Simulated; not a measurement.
# Os2Si2La, PBE: a self-consistent calculation at fixed positions

Program: an electronic-structure code (development build), plane waves with its own PAW datasets. The cell is strained, with displaced atoms. It was generated, and needn't be a real material.

## Input

Lengths are in Å, energies in eV and positions fractional. Keys for the starting density, mixing and convergence are left out.

```yaml
crystal:
  lattice:
    - [-0.0296, 4.21142, -0.014162]
    - [4.180768, -0.0296, 0.066327]
    - [1.996132, 2.107875, -5.009569]
  atoms:
    - { symbol: Os, position: [0.759262, 0.261817, 0.479077] }
    - { symbol: Os, position: [0.257048, 0.786152, 0.489983] }
    - { symbol: Si, position: [0.36896, 0.382205, 0.220821] }
    - { symbol: Si, position: [0.596343, 0.606164, 0.768503] }
    - { symbol: La, position: [0.016252, 0.969191, 0.014744] }
kpoints:
  mp_grid: { grid: [5, 5, 4], shift: [0.5, 0.0, 0.0] }
magnetization:
  spin_polarized: false
scf:
  occupations: { method: fermi_dirac }
  lower_state_search: "off"
hamiltonian:
  pseudopotentials: { kind: paw }
  xc: pbe
basis:
  ecutwfc: 420
```

## Result

- Free energy: -30293.2512 eV per cell, -6058.6502 eV per atom (its zero depends on the PAW datasets)
- Energy extrapolated to zero smearing: -30293.1911 eV per cell
- Valence electrons: 51
- k-points at the start of the run: 51
- Spin: not polarised

Electrons near each atom are the smooth valence density's integral over a sphere (radii in Å: Os 1.40, Si 1.40, La 1.40). The spheres may overlap, only waves up to 11 Å⁻¹ are summed, and the values aren't ionic charges.

| Atom | Electrons |
|---|---|
| Os 1 | 14.93 |
| Os 2 | 14.92 |
| Si 3 | 4.03 |
| Si 4 | 3.82 |
| La 5 | 8.33 |

Long-wave Fourier components of the smooth valence density, as its integral over the cell times exp(-iG·r), in electrons:

| h k l | d, Å | Re | Im |
|---|---|---|---|
| 0 0 1 | 5.034 | -17.7 | -3.20 |
| 0 1 0 | 3.904 | 4.55 | 0.76 |
| 1 0 1 | 3.894 | 3.50 | -1.53 |
| 1 0 0 | 3.876 | 3.13 | -0.93 |
| 0 1 1 | 3.817 | 0.45 | 0.53 |
| 1 -1 0 | 2.987 | -12.0 | -2.81 |
| 1 1 1 | 2.946 | -11.7 | 2.29 |
| 0 1 -1 | 2.658 | 3.13 | 1.06 |
| 1 0 2 | 2.633 | 2.73 | -0.88 |
| 1 0 -1 | 2.616 | 3.14 | 0.12 |
| 1 -1 1 | 2.600 | 18.0 | 1.90 |
| 0 1 2 | 2.577 | 5.83 | 0.21 |
| 1 1 0 | 2.562 | 17.8 | -2.76 |
| 1 -1 -1 | 2.539 | 17.7 | -0.53 |

This state isn't known to be the ground state.
